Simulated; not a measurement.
# NdIr3, PBE: a self-consistent calculation at fixed positions

Program: an electronic-structure code (development build), plane waves with its own PAW datasets. The cell matches entry 1537687 of the Crystallography Open Database, at 1.012 times its volume per atom.

## Input

Lengths are in Å, energies in eV and positions fractional. Keys for the starting density, mixing and convergence are left out.

```yaml
crystal:
  lattice:
    - [3.85105078, 0.0, 0.0]
    - [0.0, 3.85105078, 0.0]
    - [0.0, 0.0, 3.85105078]
  atoms:
    - { symbol: Nd, position: [0.0, 0.0, 0.0], spin: 3.0 }
    - { symbol: Ir, position: [0.0, 0.5, 0.5], spin: 1.0 }
    - { symbol: Ir, position: [0.5, 0.0, 0.5], spin: 1.0 }
    - { symbol: Ir, position: [0.5, 0.5, 0.0], spin: 1.0 }
kpoints:
  mp_grid: { grid: [5, 5, 5], shift: [0.0, 0.0, 0.0] }
magnetization:
  spin_polarized: true
scf:
  occupations: { method: fermi_dirac }
hamiltonian:
  pseudopotentials: { kind: paw }
  xc: pbe
basis:
  ecutwfc: 420
```

## Result

- Free energy: -43136.7422 eV per cell, -10784.1856 eV per atom (its zero depends on the PAW datasets)
- Energy extrapolated to zero smearing: -43136.6209 eV per cell
- Valence electrons: 65
- k-points at the start of the run: 63 (the crystal's symmetry wasn't imposed)
- Spin: collinear
- Total spin moment of the cell: about 2.0 μB

Electrons near each atom are the smooth valence density's integral over a sphere (radii in Å: Nd 1.40, Ir 1.40). The spheres may overlap, only waves up to 11 Å⁻¹ are summed, and the values aren't ionic charges. The spin moments are the program's own, from other spheres that don't overlap.

| Atom | Electrons | Spin moment, μB |
|---|---|---|
| Nd 1 | 12.46 | 2.35 |
| Ir 2 | 16.42 | -0.14 |
| Ir 3 | 16.42 | -0.14 |
| Ir 4 | 16.42 | -0.14 |

Long-wave Fourier components of the smooth valence density, as the integral over the cell of the density times exp(-iG·r), in electrons:

| h k l | d, Å | Re | Im |
|---|---|---|---|
| 0 0 1 | 3.851 | -3.45 | 0.00 |
| 0 1 0 | 3.851 | -3.45 | 0.00 |
| 1 0 0 | 3.851 | -3.45 | 0.00 |
| 0 1 1 | 2.723 | -3.27 | 0.00 |
| 0 1 -1 | 2.723 | -3.27 | 0.00 |
| 1 0 1 | 2.723 | -3.27 | 0.00 |
| 1 0 -1 | 2.723 | -3.27 | 0.00 |
| 1 1 0 | 2.723 | -3.27 | 0.00 |
| 1 -1 0 | 2.723 | -3.27 | 0.00 |
| 1 1 1 | 2.223 | 24.3 | 0.00 |
| 1 1 -1 | 2.223 | 24.3 | 0.00 |
| 1 -1 1 | 2.223 | 24.3 | 0.00 |
| 1 -1 -1 | 2.223 | 24.3 | 0.00 |
| 0 0 2 | 1.925 | 18.5 | 0.00 |

This state isn't known to be the ground state. An open f shell has many self-consistent states, and a run often ends in a higher one.
